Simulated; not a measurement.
# WCl6, r2SCAN: a self-consistent calculation at fixed positions

Program: an electronic-structure code (development build), plane waves with its own PAW datasets. The cell is strained, with displaced atoms. It was generated, and needn't be a real material.

## Input

Lengths are in Å, energies in eV and positions fractional. Keys for the starting density, mixing and convergence are left out.

```yaml
crystal:
  lattice:
    - [3.018036, 5.230967, -0.01224]
    - [-3.038847, 5.242983, 5.7e-05]
    - [-3.04314, 1.745239, 5.564366]
  atoms:
    - { symbol: W, position: [0.928471, 0.045249, 0.985677] }
    - { symbol: Cl, position: [0.410825, 0.863316, 0.258584] }
    - { symbol: Cl, position: [0.753581, 0.143092, 0.234977] }
    - { symbol: Cl, position: [0.069328, 0.534943, 0.230333] }
    - { symbol: Cl, position: [0.603115, 0.178275, 0.74545] }
    - { symbol: Cl, position: [0.205431, 0.813502, 0.783855] }
    - { symbol: Cl, position: [0.855056, 0.480435, 0.740805] }
kpoints:
  mp_grid: { grid: [4, 4, 3], shift: [0.0, 0.5, 0.5] }
magnetization:
  spin_polarized: false
scf:
  occupations: { method: fermi_dirac, width: 0.0151 }
  lower_state_search: "off"
hamiltonian:
  pseudopotentials: { kind: paw }
  xc: r2scan
basis:
  ecutwfc: 500
```

## Result

- Free energy: -16904.0438 eV per cell, -2414.8634 eV per atom (its zero depends on the PAW datasets)
- Energy extrapolated to zero smearing: -16904.0438 eV per cell
- Valence electrons: 56
- k-points at the start of the run: 24
- Spin: not polarised

Electrons near each atom are the smooth valence density's integral over a sphere (radii in Å: W 1.40, Cl 1.28). The spheres may overlap, only waves up to 11 Å⁻¹ are summed, and the values aren't ionic charges.

| Atom | Electrons |
|---|---|
| W 1 | 12.85 |
| Cl 2 | 6.13 |
| Cl 3 | 6.34 |
| Cl 4 | 6.22 |
| Cl 5 | 6.41 |
| Cl 6 | 6.22 |
| Cl 7 | 6.32 |

Long-wave Fourier components of the smooth valence density, as its integral over the cell times exp(-iG·r), in electrons:

| h k l | d, Å | Re | Im |
|---|---|---|---|
| 0 0 1 | 5.560 | 12.7 | 0.76 |
| 0 1 1 | 5.013 | 12.2 | -3.82 |
| 1 1 0 | 5.000 | 13.2 | 2.74 |
| 1 0 0 | 4.987 | 10.4 | 6.86 |
| 1 0 -1 | 4.443 | 12.3 | 2.36 |
| 0 1 0 | 4.440 | 10.1 | -2.03 |
| 1 1 1 | 4.431 | 11.6 | 7.75 |
| 0 1 2 | 3.270 | 4.78 | 0.66 |
| 1 1 -1 | 3.266 | 7.73 | -1.90 |
| 1 0 1 | 3.254 | 5.73 | 3.54 |
| 1 2 1 | 3.030 | -5.38 | -1.47 |
| 1 -1 -1 | 3.028 | -5.36 | 3.27 |
| 2 1 0 | 3.020 | 0.04 | 4.55 |
| 1 0 -2 | 2.819 | 3.81 | 0.76 |

This state isn't known to be the ground state.
